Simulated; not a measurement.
# Ni2TiSnH4PtNa2, a composed functional: a self-consistent calculation at fixed positions

Program: an electronic-structure code (development build), plane waves with its own PAW datasets. The cell is a stack of two films. It was generated, and needn't be a real material.

## Input

Lengths are in Å, energies in eV and positions fractional. Keys for the starting density, mixing and convergence are left out.

```yaml
crystal:
  lattice:
    - [4.74075, 0.022775, 0.012551]
    - [-2.233428, 4.018375, 0.017864]
    - [0.022465, 0.048502, 8.298063]
  atoms:
    - { symbol: Ni, position: [0.983412, 0.310494, 0.205553] }
    - { symbol: Ni, position: [0.657807, 0.642317, 0.042753] }
    - { symbol: Ti, position: [0.611894, 0.607741, 0.308358] }
    - { symbol: Sn, position: [0.275504, 0.931406, 0.124318] }
    - { symbol: H, position: [0.307329, 0.162027, 0.787471] }
    - { symbol: H, position: [0.164985, 0.31123, 0.539626] }
    - { symbol: H, position: [0.707459, 0.860869, 0.543305] }
    - { symbol: H, position: [0.87794, 0.672385, 0.774921] }
    - { symbol: Pt, position: [0.988519, 0.000467, 0.648696] }
    - { symbol: Na, position: [0.376467, 0.666541, 0.803907] }
    - { symbol: Na, position: [0.666507, 0.370161, 0.525961] }
kpoints:
  mp_grid: { grid: [4, 5, 2], shift: [0.5, 0.0, 0.5] }
magnetization:
  spin_polarized: false
scf:
  occupations: { method: cold, width: 0.1201 }
  lower_state_search: "off"
hamiltonian:
  pseudopotentials: { kind: paw }
  xc: { exchange: r2scan, correlation: pbe }
basis:
  ecutwfc: 500
```

## Result

- Free energy: -35805.5343 eV per cell, -3255.0486 eV per atom (its zero depends on the PAW datasets)
- Energy extrapolated to zero smearing: -35805.5339 eV per cell
- Valence electrons: 102
- k-points at the start of the run: 20
- Spin: not polarised

Electrons near each atom are the smooth valence density's integral over a sphere (radii in Å: Ni 1.38, Ti 1.40, Sn 1.40, H 0.66, Pt 1.40, Na 1.40). The spheres may overlap, only waves up to 11 Å⁻¹ are summed, and the values aren't ionic charges.

| Atom | Electrons |
|---|---|
| Ni 1 | 17.39 |
| Ni 2 | 17.54 |
| Ti 3 | 10.80 |
| Sn 4 | 12.25 |
| H 5 | 0.67 |
| H 6 | 0.79 |
| H 7 | 0.88 |
| H 8 | 0.69 |
| Pt 9 | 17.57 |
| Na 10 | 8.42 |
| Na 11 | 8.57 |

Long-wave Fourier components of the smooth valence density, as its integral over the cell times exp(-iG·r), in electrons:

| h k l | d, Å | Re | Im |
|---|---|---|---|
| 0 0 1 | 8.297 | 9.63 | -15.3 |
| 1 0 0 | 4.155 | 3.74 | 12.3 |
| 0 0 2 | 4.149 | -9.43 | -31.5 |
| 0 1 0 | 4.029 | -7.92 | 8.23 |
| 1 -1 0 | 4.016 | 22.4 | 4.49 |
| 1 0 1 | 3.731 | -2.29 | -4.50 |
| 1 0 -1 | 3.700 | -15.0 | -4.84 |
| 0 1 1 | 3.641 | -13.6 | 29.4 |
| 1 -1 -1 | 3.618 | -2.50 | -3.98 |
| 1 -1 1 | 3.613 | 0.16 | 11.5 |
| 0 1 -1 | 3.608 | 1.32 | 1.68 |
| 1 0 2 | 2.951 | -14.9 | -3.70 |
| 1 0 -2 | 2.921 | -17.5 | 31.4 |
| 0 1 2 | 2.907 | -9.11 | -7.35 |

This state isn't known to be the ground state.
